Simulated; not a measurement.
# HAlF5, a composed functional: a self-consistent calculation at fixed positions

Program: an electronic-structure code (development build), plane waves with its own PAW datasets. The cell is a known structure type with other elements put in, at an estimated volume. It was generated, and needn't be a real material.

## Input

Lengths are in Å, energies in eV and positions fractional. Keys for the starting density, mixing and convergence are left out.

```yaml
crystal:
  lattice:
    - [0.0, 0.0, 3.378513]
    - [3.465288, -2.919367, 1.689256]
    - [3.465288, 2.919367, -1.689256]
  atoms:
    - { symbol: H, position: [0.0, 0.0, 0.0] }
    - { symbol: Al, position: [0.0, 0.5, 0.5] }
    - { symbol: F, position: [0.0, 0.74, 0.74] }
    - { symbol: F, position: [0.0, 0.26, 0.26] }
    - { symbol: F, position: [0.5, 0.5, 0.5] }
    - { symbol: F, position: [0.71, 0.79, 0.21] }
    - { symbol: F, position: [0.29, 0.21, 0.79] }
kpoints:
  mp_grid: { grid: [6, 4, 4], shift: [0.5, 0.5, 0.5] }
magnetization:
  spin_polarized: false
scf:
  occupations: { method: fermi_dirac, width: 0.0111 }
  lower_state_search: "off"
hamiltonian:
  pseudopotentials: { kind: paw }
  xc: { exchange: r2scan, correlation: pbe }
basis:
  ecutwfc: 500
```

## Result

- Free energy: -4603.8265 eV per cell, -657.6895 eV per atom (its zero depends on the PAW datasets)
- Energy extrapolated to zero smearing: -4603.8256 eV per cell
- Valence electrons: 39
- k-points at the start of the run: 30
- Spin: not polarised

Electrons near each atom are the smooth valence density's integral over a sphere (radii in Å: H 0.66, Al 1.40, F 0.96). The spheres may overlap, only waves up to 11 Å⁻¹ are summed, and the values aren't ionic charges.

| Atom | Electrons |
|---|---|
| H 1 | 0.19 |
| Al 2 | 7.42 |
| F 3 | 6.73 |
| F 4 | 6.73 |
| F 5 | 6.93 |
| F 6 | 6.72 |
| F 7 | 6.72 |

Long-wave Fourier components of the smooth valence density, as its integral over the cell times exp(-iG·r), in electrons:

| h k l | d, Å | Re | Im |
|---|---|---|---|
| 0 0 1 | 4.465 | -4.68 | 0.00 |
| 0 1 0 | 4.465 | -4.68 | 0.00 |
| 0 1 1 | 3.465 | 6.99 | 0.00 |
| 1 0 -1 | 3.037 | -6.33 | 0.00 |
| 1 1 0 | 3.037 | -6.33 | 0.00 |
| 1 0 0 | 2.924 | 3.31 | 0.00 |
| 1 1 -1 | 2.924 | 3.32 | 0.00 |
| 0 1 -1 | 2.919 | 7.44 | 0.00 |
| 1 1 1 | 2.235 | -15.3 | 0.00 |
| 1 2 0 | 2.235 | -15.3 | 0.00 |
| 1 -1 -1 | 2.235 | -15.3 | 0.00 |
| 1 0 -2 | 2.235 | -15.3 | 0.00 |
| 0 0 2 | 2.233 | -12.0 | 0.00 |
| 0 2 0 | 2.233 | -12.0 | 0.00 |

This state isn't known to be the ground state.
